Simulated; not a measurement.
# O6Pd2Sr4, LDA: a self-consistent calculation at fixed positions

Program: an electronic-structure code (development build), plane waves with its own PAW datasets. The cell is strained, with displaced atoms. It was generated, and needn't be a real material.

## Input

Lengths are in Å, energies in eV and positions fractional. Keys for the starting density, mixing and convergence are left out.

```yaml
crystal:
  lattice:
    - [0.055285, 6.871342, -0.101296]
    - [3.957116, 0.031126, -0.102587]
    - [2.157742, 1.825328, -6.666869]
  atoms:
    - { symbol: O, position: [0.998856, 0.513997, 0.996544] }
    - { symbol: O, position: [0.495134, 0.480616, 0.003715] }
    - { symbol: Pd, position: [0.001203, 0.999938, 0.001351] }
    - { symbol: Pd, position: [0.498184, 0.006408, 0.99676] }
    - { symbol: O, position: [0.077542, 0.161676, 0.676629] }
    - { symbol: O, position: [0.577286, 0.165, 0.679813] }
    - { symbol: O, position: [0.42956, 0.826274, 0.327424] }
    - { symbol: O, position: [0.917175, 0.846916, 0.322214] }
    - { symbol: Sr, position: [0.178116, 0.335843, 0.303573] }
    - { symbol: Sr, position: [0.675939, 0.354351, 0.297539] }
    - { symbol: Sr, position: [0.327638, 0.671128, 0.697019] }
    - { symbol: Sr, position: [0.820806, 0.63815, 0.713623] }
kpoints:
  mp_grid: { grid: [3, 5, 3], shift: [0.5, 0.0, 0.5] }
magnetization:
  spin_polarized: false
scf:
  occupations: { method: fermi_dirac }
  lower_state_search: "off"
hamiltonian:
  pseudopotentials: { kind: paw }
  xc: lda
basis:
  ecutwfc: 420
```

## Result

- Free energy: -30808.5146 eV per cell, -2567.3762 eV per atom (its zero depends on the PAW datasets)
- Energy extrapolated to zero smearing: -30808.4614 eV per cell
- Valence electrons: 112
- k-points at the start of the run: 23
- Spin: not polarised

Electrons near each atom are the smooth valence density's integral over a sphere (radii in Å: O 0.95, Pd 1.40, Sr 1.40). The spheres may overlap, only waves up to 11 Å⁻¹ are summed, and the values aren't ionic charges.

| Atom | Electrons |
|---|---|
| O 1 | 5.69 |
| O 2 | 5.70 |
| Pd 3 | 17.59 |
| Pd 4 | 17.62 |
| O 5 | 5.58 |
| O 6 | 5.59 |
| O 7 | 5.58 |
| O 8 | 5.57 |
| Sr 9 | 8.13 |
| Sr 10 | 8.15 |
| Sr 11 | 8.15 |
| Sr 12 | 8.14 |

Long-wave Fourier components of the smooth valence density, as the integral over the cell of the density times exp(-iG·r), in electrons:

| h k l | d, Å | Re | Im |
|---|---|---|---|
| 1 0 0 | 6.601 | -0.62 | 0.06 |
| 0 0 1 | 6.582 | 24.0 | 0.44 |
| 1 0 1 | 5.484 | 0.57 | 0.24 |
| 1 0 -1 | 4.123 | 0.32 | 0.46 |
| 0 1 1 | 3.840 | 13.1 | -0.38 |
| 0 1 0 | 3.734 | 14.0 | -0.75 |
| 1 1 1 | 3.445 | 0.23 | 1.38 |
| 1 -1 0 | 3.364 | 0.43 | -1.62 |
| 2 0 1 | 3.346 | 31.2 | 0.81 |
| 1 0 2 | 3.339 | -0.64 | -1.61 |
| 2 0 0 | 3.300 | 32.3 | 0.47 |
| 0 0 2 | 3.291 | 5.49 | 1.16 |
| 1 -1 -1 | 3.206 | -0.99 | -0.24 |
| 1 1 0 | 3.148 | 0.40 | -0.41 |

This state isn't known to be the ground state.
